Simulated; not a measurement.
# Ge2Ru2Tb, r2SCAN: a self-consistent calculation at fixed positions

Program: an electronic-structure code (development build), plane waves with its own PAW datasets. The cell is a known structure type with other elements put in, at an estimated volume. It was generated, and needn't be a real material.

## Input

Lengths are in Å, energies in eV and positions fractional. Keys for the starting density, mixing and convergence are left out.

```yaml
crystal:
  lattice:
    - [0.0, 4.241664, 0.0]
    - [4.241664, 0.0, 0.0]
    - [2.120832, 2.120832, -4.926406]
  atoms:
    - { symbol: Ge, position: [0.375, 0.375, 0.25] }
    - { symbol: Ge, position: [0.625, 0.625, 0.75] }
    - { symbol: Ru, position: [0.75, 0.25, 0.5], spin: 2.0 }
    - { symbol: Ru, position: [0.25, 0.75, 0.5], spin: -2.0 }
    - { symbol: Tb, position: [0.0, 0.0, 0.0], spin: 6.0 }
kpoints:
  mp_grid: { grid: [5, 5, 4], shift: [0.0, 0.0, 0.0] }
magnetization:
  spin_polarized: true
  magnetic_field: -19.35
scf:
  occupations: { method: fermi_dirac, width: 0.0351 }
hamiltonian:
  pseudopotentials: { kind: paw }
  xc: r2scan
basis:
  ecutwfc: 500
```

## Result

- Free energy: -30347.5894 eV per cell, -6069.5179 eV per atom (its zero depends on the PAW datasets)
- Energy extrapolated to zero smearing: -30347.5840 eV per cell
- Valence electrons: 79
- k-points at the start of the run: 51 (the crystal's symmetry wasn't imposed)
- Spin: collinear
- Total spin moment of the cell: about -6.2 μB

Electrons near each atom are the smooth valence density's integral over a sphere (radii in Å: Ge 1.40, Ru 1.40, Tb 1.40). The spheres may overlap, only waves up to 11 Å⁻¹ are summed, and the values aren't ionic charges. The spin moments are the program's own, from other spheres that don't overlap.

| Atom | Electrons | Spin moment, μB |
|---|---|---|
| Ge 1 | 13.54 | 0.01 |
| Ge 2 | 13.54 | 0.01 |
| Ru 3 | 15.37 | -0.01 |
| Ru 4 | 15.37 | -0.01 |
| Tb 5 | 16.60 | -6.04 |

Long-wave Fourier components of the smooth valence density, as its integral over the cell times exp(-iG·r), in electrons:

| h k l | d, Å | Re | Im |
|---|---|---|---|
| 0 0 1 | 4.926 | -11.2 | 0.00 |
| 0 1 0 | 3.896 | -1.95 | 0.00 |
| 0 1 1 | 3.896 | -1.95 | 0.00 |
| 1 0 0 | 3.896 | -1.95 | 0.00 |
| 1 0 1 | 3.896 | -1.95 | 0.00 |
| 1 1 1 | 2.999 | 11.5 | 0.00 |
| 1 -1 0 | 2.999 | 11.4 | 0.00 |
| 0 1 2 | 2.597 | 22.7 | 0.00 |
| 0 1 -1 | 2.597 | 22.7 | 0.00 |
| 1 0 2 | 2.597 | 22.7 | 0.00 |
| 1 0 -1 | 2.597 | 22.7 | 0.00 |
| 1 1 0 | 2.562 | 26.4 | 0.00 |
| 1 1 2 | 2.562 | 26.4 | 0.00 |
| 1 -1 1 | 2.562 | 26.4 | 0.00 |

This state isn't known to be the ground state. An open f shell has many self-consistent states, and a run often ends in a higher one.
